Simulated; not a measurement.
# Pd3LuB, r2SCAN: a self-consistent calculation at fixed positions

Program: an electronic-structure code (development build), plane waves with its own PAW datasets. The cell is strained, with displaced atoms. It was generated, and needn't be a real material.

## Input

Lengths are in Å, energies in eV and positions fractional. Keys for the starting density, mixing and convergence are left out.

```yaml
crystal:
  lattice:
    - [4.209562, 0.003039, -0.0002]
    - [0.003039, 4.217308, -0.001136]
    - [-0.0002, -0.001136, 4.218093]
  atoms:
    - { symbol: Pd, position: [0.976845, 0.445443, 0.477104] }
    - { symbol: Pd, position: [0.452006, 0.994322, 0.53868] }
    - { symbol: Pd, position: [0.544246, 0.524514, 0.018267] }
    - { symbol: Lu, position: [0.023927, 0.000732, 0.982358] }
    - { symbol: B, position: [0.477282, 0.532122, 0.513789] }
kpoints:
  mp_grid: { grid: [4, 4, 4], shift: [0.5, 0.5, 0.0] }
magnetization:
  spin_polarized: false
scf:
  occupations: { method: fermi_dirac }
  lower_state_search: "off"
hamiltonian:
  pseudopotentials: { kind: paw }
  xc: r2scan
basis:
  ecutwfc: 500
```

## Result

- Free energy: -35860.2085 eV per cell, -7172.0417 eV per atom (its zero depends on the PAW datasets)
- Energy extrapolated to zero smearing: -35860.1715 eV per cell
- Valence electrons: 82
- k-points at the start of the run: 32
- Spin: not polarised

Electrons near each atom are the smooth valence density's integral over a sphere (radii in Å: Pd 1.40, Lu 1.40, B 1.15). The spheres may overlap, only waves up to 11 Å⁻¹ are summed, and the values aren't ionic charges.

| Atom | Electrons |
|---|---|
| Pd 1 | 17.61 |
| Pd 2 | 17.68 |
| Pd 3 | 17.59 |
| Lu 4 | 22.93 |
| B 5 | 3.26 |

Long-wave Fourier components of the smooth valence density, as its integral over the cell times exp(-iG·r), in electrons:

| h k l | d, Å | Re | Im |
|---|---|---|---|
| 0 0 1 | 4.218 | 4.18 | 2.17 |
| 0 1 0 | 4.217 | 4.85 | -1.79 |
| 1 0 0 | 4.210 | 4.67 | -1.56 |
| 0 1 -1 | 2.983 | 6.92 | -2.61 |
| 0 1 1 | 2.982 | 5.94 | 12.4 |
| 1 1 0 | 2.982 | 7.54 | -17.0 |
| 1 0 -1 | 2.980 | 4.61 | 3.83 |
| 1 0 1 | 2.979 | 8.14 | 1.23 |
| 1 -1 0 | 2.977 | 7.09 | -4.20 |
| 1 1 -1 | 2.435 | 39.5 | 1.58 |
| 1 1 1 | 2.434 | 39.4 | 1.07 |
| 1 -1 1 | 2.433 | 42.4 | -3.33 |
| 1 -1 -1 | 2.432 | 40.4 | -2.79 |
| 0 0 2 | 2.109 | 35.9 | -0.47 |

This state isn't known to be the ground state.
